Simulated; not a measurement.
# ZnF6Sn, LDA: a self-consistent calculation at fixed positions

Program: an electronic-structure code (development build), plane waves with its own PAW datasets. The cell is a slab in vacuum. It was generated, and needn't be a real material.

## Input

Lengths are in Å, energies in eV and positions fractional. Keys for the starting density, mixing and convergence are left out.

```yaml
crystal:
  lattice:
    - [5.5224, 0.0, 0.0]
    - [2.450988, -4.589156, 0.0]
    - [0.0, 0.0, 17.7216662]
  atoms:
    - { symbol: Zn, position: [0.316967, 0.285316, 0.52480926] }
    - { symbol: F, position: [0.073681, 0.828716, 0.50271493] }
    - { symbol: F, position: [0.210777, 0.152372, 0.41163263] }
    - { symbol: F, position: [0.982612, 0.285372, 0.59940499] }
    - { symbol: F, position: [0.535927, 0.787919, 0.54363665] }
    - { symbol: F, position: [0.726435, 0.789858, 0.40059501] }
    - { symbol: F, position: [0.656845, 0.308273, 0.44499743] }
    - { symbol: Sn, position: [0.989768, 0.956005, 0.40648755] }
kpoints:
  mp_grid: { grid: [4, 4, 1], shift: [0.5, 0.0, 0.0] }
magnetization:
  spin_polarized: false
scf:
  occupations: { method: fermi_dirac }
hamiltonian:
  pseudopotentials: { kind: paw }
  xc: lda
basis:
  ecutwfc: 420
```

## Result

- Free energy: -13881.5396 eV per cell, -1735.1924 eV per atom (its zero depends on the PAW datasets)
- Energy extrapolated to zero smearing: -13881.4379 eV per cell
- Valence electrons: 68
- k-points at the start of the run: 8
- Spin: not polarised

Electrons near each atom are the smooth valence density's integral over a sphere (radii in Å: Zn 1.40, F 0.96, Sn 1.40). The spheres may overlap, only waves up to 11 Å⁻¹ are summed, and the values aren't ionic charges.

| Atom | Electrons |
|---|---|
| Zn 1 | 10.53 |
| F 2 | 6.73 |
| F 3 | 6.67 |
| F 4 | 6.45 |
| F 5 | 6.46 |
| F 6 | 6.59 |
| F 7 | 6.64 |
| Sn 8 | 12.87 |

Long-wave Fourier components of the smooth valence density, as the integral over the cell of the density times exp(-iG·r), in electrons:

| h k l | d, Å | Re | Im |
|---|---|---|---|
| 0 0 1 | 17.722 | -60.5 | -9.57 |
| 0 0 2 | 8.861 | 40.9 | 14.9 |
| 0 0 3 | 5.907 | -17.0 | -13.7 |
| 1 0 0 | 4.871 | 9.51 | -3.43 |
| 1 0 1 | 4.697 | -3.56 | 0.91 |
| 1 0 -1 | 4.697 | -10.1 | 7.47 |
| 1 1 0 | 4.589 | -0.85 | -2.00 |
| 0 1 0 | 4.589 | 14.0 | -6.00 |
| 1 1 1 | 4.443 | 5.20 | -3.09 |
| 1 1 -1 | 4.443 | -3.84 | 4.52 |
| 0 1 1 | 4.443 | -7.99 | -2.75 |
| 0 1 -1 | 4.443 | -15.4 | 13.6 |
| 0 0 4 | 4.430 | -2.94 | 6.87 |
| 1 0 2 | 4.269 | -5.56 | -0.36 |

This state isn't known to be the ground state.
